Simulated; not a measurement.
# O2H2Li2, a composed functional: a self-consistent calculation at fixed positions

Program: an electronic-structure code (development build), plane waves with its own PAW datasets. The cell is strained, with displaced atoms. It was generated, and needn't be a real material.

## Input

Lengths are in Å, energies in eV and positions fractional. Keys for the starting density, mixing and convergence are left out.

```yaml
crystal:
  lattice:
    - [3.583264, 3.9e-05, 0.000654]
    - [3.9e-05, 3.578733, 0.000478]
    - [0.000799, 0.000584, 4.375999]
  atoms:
    - { symbol: O, position: [0.014955, 0.515799, 0.208086] }
    - { symbol: O, position: [0.50849, 0.017851, 0.795161] }
    - { symbol: H, position: [0.026, 0.526554, 0.405425] }
    - { symbol: H, position: [0.483841, 0.009662, 0.616589] }
    - { symbol: Li, position: [0.028757, 0.003245, 0.003179] }
    - { symbol: Li, position: [0.50571, 0.517189, 0.972158] }
kpoints:
  mp_grid: { grid: [3, 3, 3], shift: [0, 0, 0] }
magnetization:
  spin_polarized: false
scf:
  occupations: { method: fermi_dirac, width: 0.028 }
hamiltonian:
  pseudopotentials: { kind: paw }
  xc: { preset: r2scan0, exx: 0.257 }
basis:
  ecutwfc: 500
```

## Result

The hybrid ran on the mesh above. Its free energy and density were then corrected to a 5×5×4 mesh, by adding the change that an r2SCAN run showed between the two meshes.

- Free energy: -1581.6845 eV per cell, -263.6141 eV per atom (its zero depends on the PAW datasets)
- Valence electrons: 20
- k-points at the start of the run: 14
- Spin: not polarised

Electrons near each atom are the smooth valence density's integral over a sphere (radii in Å: O 0.95, H 0.66, Li 1.40). The spheres may overlap, only waves up to 11 Å⁻¹ are summed, and the values aren't ionic charges.

| Atom | Electrons |
|---|---|
| O 1 | 5.99 |
| O 2 | 6.10 |
| H 3 | 1.37 |
| H 4 | 1.68 |
| Li 5 | 3.49 |
| Li 6 | 3.49 |

Long-wave Fourier components of the smooth valence density, as its integral over the cell times exp(-iG·r), in electrons:

| h k l | d, Å | Re | Im |
|---|---|---|---|
| 0 0 1 | 4.376 | 6.39 | 0.36 |
| 1 0 0 | 3.583 | -0.08 | -0.65 |
| 0 1 0 | 3.579 | 0.04 | 0.17 |
| 1 0 1 | 2.773 | -0.79 | -9.71 |
| 1 0 -1 | 2.772 | 0.52 | 9.23 |
| 0 1 1 | 2.771 | 1.10 | 8.86 |
| 0 1 -1 | 2.770 | -0.77 | -8.65 |
| 1 1 0 | 2.532 | -5.40 | 0.97 |
| 1 -1 0 | 2.532 | -5.50 | -0.48 |
| 1 1 1 | 2.192 | 2.06 | -0.15 |
| 1 -1 1 | 2.192 | 2.06 | 0.03 |
| 1 -1 -1 | 2.192 | 1.65 | -0.36 |
| 1 1 -1 | 2.191 | 1.63 | -0.46 |
| 0 0 2 | 2.188 | -2.79 | 0.60 |

This state isn't known to be the ground state.
